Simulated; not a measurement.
# GeI2Zr2, PBEsol: a self-consistent calculation at fixed positions

Program: an electronic-structure code (development build), plane waves with its own PAW datasets. The cell is a known structure type with other elements put in, at an estimated volume, with no exact symmetry. It was generated, and needn't be a real material.

## Input

Lengths are in Å, energies in eV and positions fractional. Keys for the starting density, mixing and convergence are left out.

```yaml
crystal:
  lattice:
    - [3.80628984, -0.07268605, 0.03271223]
    - [-1.96609241, 3.55657954, -0.04681001]
    - [0.07987362, -0.08586392, 9.99007803]
  atoms:
    - { symbol: Ge, position: [0.97806, 0.997905, 0.500034] }
    - { symbol: I, position: [0.295163, 0.659252, 0.85878] }
    - { symbol: I, position: [0.686259, 0.318456, 0.163105] }
    - { symbol: Zr, position: [0.345169, 0.665312, 0.34532] }
    - { symbol: Zr, position: [0.635099, 0.315925, 0.664744] }
kpoints:
  mp_grid: { grid: [6, 5, 2], shift: [0.0, 0.0, 0.5] }
magnetization:
  spin_polarized: false
scf:
  occupations: { method: fermi_dirac }
  lower_state_search: "off"
hamiltonian:
  pseudopotentials: { kind: paw }
  xc: pbesol
basis:
  ecutwfc: 420
```

## Result

- Free energy: -27379.3321 eV per cell, -5475.8664 eV per atom (its zero depends on the PAW datasets)
- Energy extrapolated to zero smearing: -27379.2977 eV per cell
- Valence electrons: 72
- k-points at the start of the run: 30
- Spin: not polarised

Electrons near each atom are the smooth valence density's integral over a sphere (radii in Å: Ge 1.40, I 1.40, Zr 1.40). The spheres may overlap, only waves up to 11 Å⁻¹ are summed, and the values aren't ionic charges.

| Atom | Electrons |
|---|---|
| Ge 1 | 13.21 |
| I 2 | 15.15 |
| I 3 | 15.18 |
| Zr 4 | 10.02 |
| Zr 5 | 9.92 |

Long-wave Fourier components of the smooth valence density, as its integral over the cell times exp(-iG·r), in electrons:

| h k l | d, Å | Re | Im |
|---|---|---|---|
| 0 0 1 | 9.988 | -6.94 | -0.89 |
| 0 0 2 | 4.994 | -4.50 | 1.75 |
| 0 1 0 | 3.518 | -6.65 | -0.98 |
| 1 -1 0 | 3.399 | -10.2 | 1.47 |
| 0 1 -1 | 3.336 | -7.36 | 0.58 |
| 0 0 3 | 3.329 | -18.1 | 3.12 |
| 0 1 1 | 3.301 | -19.0 | 0.20 |
| 1 0 0 | 3.296 | -5.11 | 0.48 |
| 1 -1 1 | 3.240 | -18.7 | 0.09 |
| 1 -1 -1 | 3.196 | -11.9 | -1.24 |
| 1 0 1 | 3.136 | -1.89 | -1.60 |
| 1 0 -1 | 3.124 | -17.6 | -2.79 |
| 0 1 -2 | 2.899 | 39.7 | 5.49 |
| 0 1 2 | 2.854 | -10.3 | 1.00 |

This state isn't known to be the ground state.
